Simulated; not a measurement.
# GePd5, LDA: a self-consistent calculation at fixed positions

Program: an electronic-structure code (development build), plane waves with its own PAW datasets. The cell is a known structure type with other elements put in, at an estimated volume. It was generated, and needn't be a real material.

## Input

Lengths are in Å, energies in eV and positions fractional. Keys for the starting density, mixing and convergence are left out.

```yaml
crystal:
  lattice:
    - [0.0, 3.5670694, 3.5670694]
    - [3.5670694, 0.0, 3.5670694]
    - [3.5670694, 3.5670694, 0.0]
  atoms:
    - { symbol: Ge, position: [0.0, 0.0, 0.0] }
    - { symbol: Pd, position: [0.625, 0.625, 0.625] }
    - { symbol: Pd, position: [0.125, 0.625, 0.625] }
    - { symbol: Pd, position: [0.625, 0.625, 0.125] }
    - { symbol: Pd, position: [0.625, 0.125, 0.625] }
    - { symbol: Pd, position: [0.25, 0.25, 0.25] }
kpoints:
  mp_grid: { grid: [5, 5, 5], shift: [0.0, 0.0, 0.0] }
magnetization:
  spin_polarized: false
scf:
  occupations: { method: fermi_dirac }
hamiltonian:
  pseudopotentials: { kind: paw }
  xc: lda
basis:
  ecutwfc: 420
```

## Result

- Free energy: -38437.6699 eV per cell, -6406.2783 eV per atom (its zero depends on the PAW datasets)
- Energy extrapolated to zero smearing: -38437.5723 eV per cell
- Valence electrons: 104
- k-points at the start of the run: 10
- Spin: not polarised

Electrons near each atom are the smooth valence density's integral over a sphere (radii in Å: Ge 1.40, Pd 1.40). The spheres may overlap, only waves up to 11 Å⁻¹ are summed, and the values aren't ionic charges.

| Atom | Electrons |
|---|---|
| Ge 1 | 12.67 |
| Pd 2 | 17.63 |
| Pd 3 | 17.63 |
| Pd 4 | 17.63 |
| Pd 5 | 17.63 |
| Pd 6 | 17.19 |

Long-wave Fourier components of the smooth valence density, as its integral over the cell times exp(-iG·r), in electrons:

| h k l | d, Å | Re | Im |
|---|---|---|---|
| 0 0 1 | 4.119 | -8.81 | 5.79 |
| 0 1 0 | 4.119 | -8.81 | 5.79 |
| 1 0 0 | 4.119 | -8.81 | 5.79 |
| 1 1 1 | 4.119 | -8.81 | -5.79 |
| 0 1 1 | 3.567 | -2.64 | 0.00 |
| 1 0 1 | 3.567 | -2.64 | 0.00 |
| 1 1 0 | 3.567 | -2.64 | 0.00 |
| 0 1 -1 | 2.522 | 18.5 | 0.00 |
| 1 0 -1 | 2.522 | 18.5 | 0.00 |
| 1 1 2 | 2.522 | 18.5 | 0.00 |
| 1 2 1 | 2.522 | 18.5 | 0.00 |
| 1 -1 0 | 2.522 | 18.5 | 0.00 |
| 2 1 1 | 2.522 | 18.5 | 0.00 |
| 0 1 2 | 2.151 | 19.3 | 19.8 |

This state isn't known to be the ground state.
